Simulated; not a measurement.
# Ta7, PBE: a self-consistent calculation at fixed positions

Program: an electronic-structure code (development build), plane waves with its own PAW datasets. The cell is a slab in vacuum. It was generated, and needn't be a real material.

## Input

Lengths are in Å, energies in eV and positions fractional. Keys for the starting density, mixing and convergence are left out.

```yaml
crystal:
  lattice:
    - [2.893183, 0.0, 0.0]
    - [-0.909225, -2.668306, 0.0]
    - [0.0, 0.0, 24.571304]
  atoms:
    - { symbol: Ta, position: [0.325348, 0.915781, 0.054038] }
    - { symbol: Ta, position: [0.818892, 0.451808, 0.144095] }
    - { symbol: Ta, position: [0.259798, 0.750486, 0.243714] }
    - { symbol: Ta, position: [0.824759, 0.194546, 0.326293] }
    - { symbol: Ta, position: [0.352255, 0.701759, 0.427133] }
    - { symbol: Ta, position: [0.724343, 0.212197, 0.526803] }
    - { symbol: Ta, position: [0.391884, 0.689927, 0.643233] }
kpoints:
  mp_grid: { grid: [7, 7, 1], shift: [0.0, 0.0, 0.0] }
magnetization:
  spin_polarized: false
scf:
  occupations: { method: fermi_dirac }
  lower_state_search: "off"
hamiltonian:
  pseudopotentials: { kind: paw }
  xc: pbe
basis:
  ecutwfc: 420
```

## Result

- Free energy: -69522.1832 eV per cell, -9931.7405 eV per atom (its zero depends on the PAW datasets)
- Energy extrapolated to zero smearing: -69522.0332 eV per cell
- Valence electrons: 91
- k-points at the start of the run: 25
- Spin: not polarised

Electrons near each atom are the smooth valence density's integral over a sphere (radii in Å: Ta 1.40). The spheres may overlap, only waves up to 11 Å⁻¹ are summed, and the values aren't ionic charges.

| Atom | Electrons |
|---|---|
| Ta 1 | 11.28 |
| Ta 2 | 11.40 |
| Ta 3 | 11.55 |
| Ta 4 | 11.52 |
| Ta 5 | 11.25 |
| Ta 6 | 11.16 |
| Ta 7 | 11.02 |

Long-wave Fourier components of the smooth valence density, as its integral over the cell times exp(-iG·r), in electrons:

| h k l | d, Å | Re | Im |
|---|---|---|---|
| 0 0 1 | 24.571 | -17.5 | -32.1 |
| 0 0 2 | 12.286 | 3.64 | -17.0 |
| 0 0 3 | 8.190 | 3.67 | -2.43 |
| 0 0 4 | 6.143 | -4.41 | -5.65 |
| 0 0 5 | 4.914 | -5.91 | -12.2 |
| 0 0 6 | 4.095 | 3.69 | 1.95 |
| 0 0 7 | 3.510 | -4.73 | 1.86 |
| 0 0 8 | 3.071 | -1.26 | -17.1 |
| 1 0 0 | 2.739 | -6.75 | -2.94 |
| 0 0 9 | 2.730 | 4.04 | 7.25 |
| 1 0 1 | 2.722 | 5.61 | -8.43 |
| 1 0 -1 | 2.722 | 3.62 | 1.68 |
| 1 0 2 | 2.673 | -6.45 | 4.20 |
| 1 0 -2 | 2.673 | -4.92 | -2.35 |

This state isn't known to be the ground state.
